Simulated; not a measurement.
# Li4Ca2F15Hf2, PBEsol: a self-consistent calculation at fixed positions

Program: an electronic-structure code (development build), plane waves with its own PAW datasets. The cell is a crystal's, with a point defect. It was generated, and needn't be a real material.

## Input

Lengths are in Å, energies in eV and positions fractional. Keys for the starting density, mixing and convergence are left out.

```yaml
crystal:
  lattice:
    - [-2.404798, 2.530789, 4.907746]
    - [5.158266, 0.124901, 0.108565]
    - [2.6546, 7.777849, -4.87654]
  atoms:
    - { symbol: Li, position: [0.233149, 0.524904, 0.251449] }
    - { symbol: Li, position: [0.735525, 0.502965, 0.747299] }
    - { symbol: Ca, position: [0.991617, 0.00562, 0.014939] }
    - { symbol: Ca, position: [0.504484, 0.010161, 0.477146] }
    - { symbol: F, position: [0.205458, 0.690755, 0.391529] }
    - { symbol: F, position: [0.220916, 0.72898, 0.058387] }
    - { symbol: F, position: [0.757187, 0.753357, 0.571046] }
    - { symbol: F, position: [0.010687, 0.140448, 0.219079] }
    - { symbol: F, position: [0.551481, 0.136502, 0.7171] }
    - { symbol: F, position: [0.043436, 0.445246, 0.87078] }
    - { symbol: F, position: [0.547314, 0.445554, 0.360678] }
    - { symbol: F, position: [0.336709, 0.609417, 0.687285] }
    - { symbol: F, position: [0.847568, 0.616304, 0.181762] }
    - { symbol: F, position: [0.363132, 0.39431, 0.01619] }
    - { symbol: F, position: [0.868854, 0.349649, 0.514762] }
    - { symbol: F, position: [0.139382, 0.023715, 0.511468] }
    - { symbol: F, position: [0.641424, 0.022622, 0.992124] }
    - { symbol: F, position: [0.158305, 0.97303, 0.794654] }
    - { symbol: F, position: [0.682151, 0.974814, 0.30076] }
    - { symbol: Hf, position: [0.402312, 0.751855, 0.87262] }
    - { symbol: Hf, position: [0.889576, 0.761931, 0.367723] }
    - { symbol: Li, position: [0.136683, 0.265756, 0.613088] }
    - { symbol: Li, position: [0.629322, 0.27073, 0.140581] }
kpoints:
  mp_grid: { grid: [3, 4, 2], shift: [0.5, 0.0, 0.5] }
magnetization:
  spin_polarized: false
scf:
  occupations: { method: fermi_dirac }
  lower_state_search: "off"
hamiltonian:
  pseudopotentials: { kind: paw }
  xc: pbesol
basis:
  ecutwfc: 420
```

## Result

- Free energy: -47636.1562 eV per cell, -2071.1372 eV per atom (its zero depends on the PAW datasets)
- Energy extrapolated to zero smearing: -47636.1006 eV per cell
- Valence electrons: 189
- k-points at the start of the run: 12
- Spin: not polarised

Electrons near each atom are the smooth valence density's integral over a sphere (radii in Å: Li 1.40, Ca 1.40, F 0.96, Hf 1.40). The spheres may overlap, only waves up to 11 Å⁻¹ are summed, and the values aren't ionic charges.

| Atom | Electrons |
|---|---|
| Li 1 | 3.61 |
| Li 2 | 3.48 |
| Ca 3 | 8.79 |
| Ca 4 | 8.75 |
| F 5 | 6.80 |
| F 6 | 6.75 |
| F 7 | 6.74 |
| F 8 | 6.79 |
| F 9 | 6.74 |
| F 10 | 6.75 |
| F 11 | 6.76 |
| F 12 | 6.74 |
| F 13 | 6.77 |
| F 14 | 6.80 |
| F 15 | 6.75 |
| F 16 | 6.74 |
| F 17 | 6.77 |
| F 18 | 6.73 |
| F 19 | 6.86 |
| Hf 20 | 24.47 |
| Hf 21 | 24.62 |
| Li 22 | 3.88 |
| Li 23 | 3.33 |

Long-wave Fourier components of the smooth valence density, as its integral over the cell times exp(-iG·r), in electrons:

| h k l | d, Å | Re | Im |
|---|---|---|---|
| 0 0 1 | 9.120 | -4.64 | -5.87 |
| 1 0 0 | 5.569 | 4.13 | -2.26 |
| 1 0 -1 | 4.951 | -40.6 | 2.95 |
| 0 1 0 | 4.652 | 11.6 | 41.7 |
| 0 1 1 | 4.614 | 1.77 | -1.59 |
| 1 0 1 | 4.578 | 15.3 | -49.9 |
| 0 0 2 | 4.560 | 10.1 | 38.2 |
| 1 -1 -1 | 4.490 | 6.22 | 50.1 |
| 1 -1 0 | 4.372 | -4.66 | 5.84 |
| 0 1 -1 | 3.794 | -5.29 | -2.23 |
| 1 -1 -2 | 3.754 | 1.40 | 10.5 |
| 0 1 2 | 3.733 | -26.0 | -0.56 |
| 1 0 -2 | 3.691 | -3.09 | 0.27 |
| 1 -1 1 | 3.557 | -29.0 | 3.36 |

This state isn't known to be the ground state.
